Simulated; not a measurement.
# Y3Ag3Mg3, r2SCANh: a self-consistent calculation at fixed positions

Program: an electronic-structure code (development build), plane waves with its own PAW datasets. The cell is strained, with displaced atoms. It was generated, and needn't be a real material.

## Input

Lengths are in Å, energies in eV and positions fractional. Keys for the starting density, mixing and convergence are left out.

```yaml
crystal:
  lattice:
    - [3.853892, 7.008199, 0.33133]
    - [-3.875199, 7.020501, 0.267438]
    - [0.034511, 0.186725, 4.155648]
  atoms:
    - { symbol: "Y", position: [0.59182, 0.404255, 0.537762] }
    - { symbol: "Y", position: [0.395812, 0.016755, 0.484076] }
    - { symbol: "Y", position: [0.987884, 0.599013, 0.477878] }
    - { symbol: Ag, position: [0.301554, 0.340461, 0.997218] }
    - { symbol: Ag, position: [0.632525, 0.689234, 0.026701] }
    - { symbol: Ag, position: [0.038517, 0.99029, 0.524738] }
    - { symbol: Mg, position: [0.24776, 0.749086, 0.0065] }
    - { symbol: Mg, position: [0.759179, 0.000721, 0.022717] }
    - { symbol: Mg, position: [0.973583, 0.270225, 0.001097] }
kpoints:
  mp_grid: { grid: [2, 2, 3], shift: [0, 0, 0] }
magnetization:
  spin_polarized: false
scf:
  occupations: { method: fermi_dirac }
hamiltonian:
  pseudopotentials: { kind: paw }
  xc: r2scanh
basis:
  ecutwfc: 500
```

## Result

The hybrid ran on the mesh above. Its free energy and density were then corrected to a 3×3×4 mesh, by adding the change that an r2SCAN run showed between the two meshes.

- Free energy: -40170.6516 eV per cell, -4463.4057 eV per atom (its zero depends on the PAW datasets)
- Valence electrons: 120
- k-points at the start of the run: 8
- Spin: not polarised

Electrons near each atom are the smooth valence density's integral over a sphere (radii in Å: Y 1.40, Ag 1.40, Mg 1.40). The spheres may overlap, only waves up to 11 Å⁻¹ are summed, and the values aren't ionic charges.

| Atom | Electrons |
|---|---|
| Y 1 | 8.66 |
| Y 2 | 8.70 |
| Y 3 | 8.68 |
| Ag 4 | 18.16 |
| Ag 5 | 18.14 |
| Ag 6 | 18.17 |
| Mg 7 | 8.96 |
| Mg 8 | 8.86 |
| Mg 9 | 8.92 |

Long-wave Fourier components of the smooth valence density, as its integral over the cell times exp(-iG·r), in electrons:

| h k l | d, Å | Re | Im |
|---|---|---|---|
| 1 1 0 | 6.994 | 2.14 | -4.93 |
| 0 1 0 | 6.777 | 3.55 | 1.77 |
| 1 0 0 | 6.752 | 3.48 | -6.21 |
| 0 0 1 | 4.144 | 18.6 | -1.50 |
| 1 2 0 | 4.000 | 28.1 | 2.29 |
| 2 1 0 | 3.985 | 26.6 | 1.46 |
| 1 -1 0 | 3.864 | 25.1 | 4.76 |
| 1 1 1 | 3.710 | -17.0 | 6.47 |
| 1 0 1 | 3.625 | -13.5 | 3.47 |
| 0 1 1 | 3.579 | -12.7 | 1.43 |
| 2 2 0 | 3.497 | 5.45 | -6.71 |
| 0 1 -1 | 3.492 | -20.0 | -0.11 |
| 1 0 -1 | 3.445 | -17.5 | -0.48 |
| 1 1 -1 | 3.435 | -14.8 | -4.28 |

This state isn't known to be the ground state.
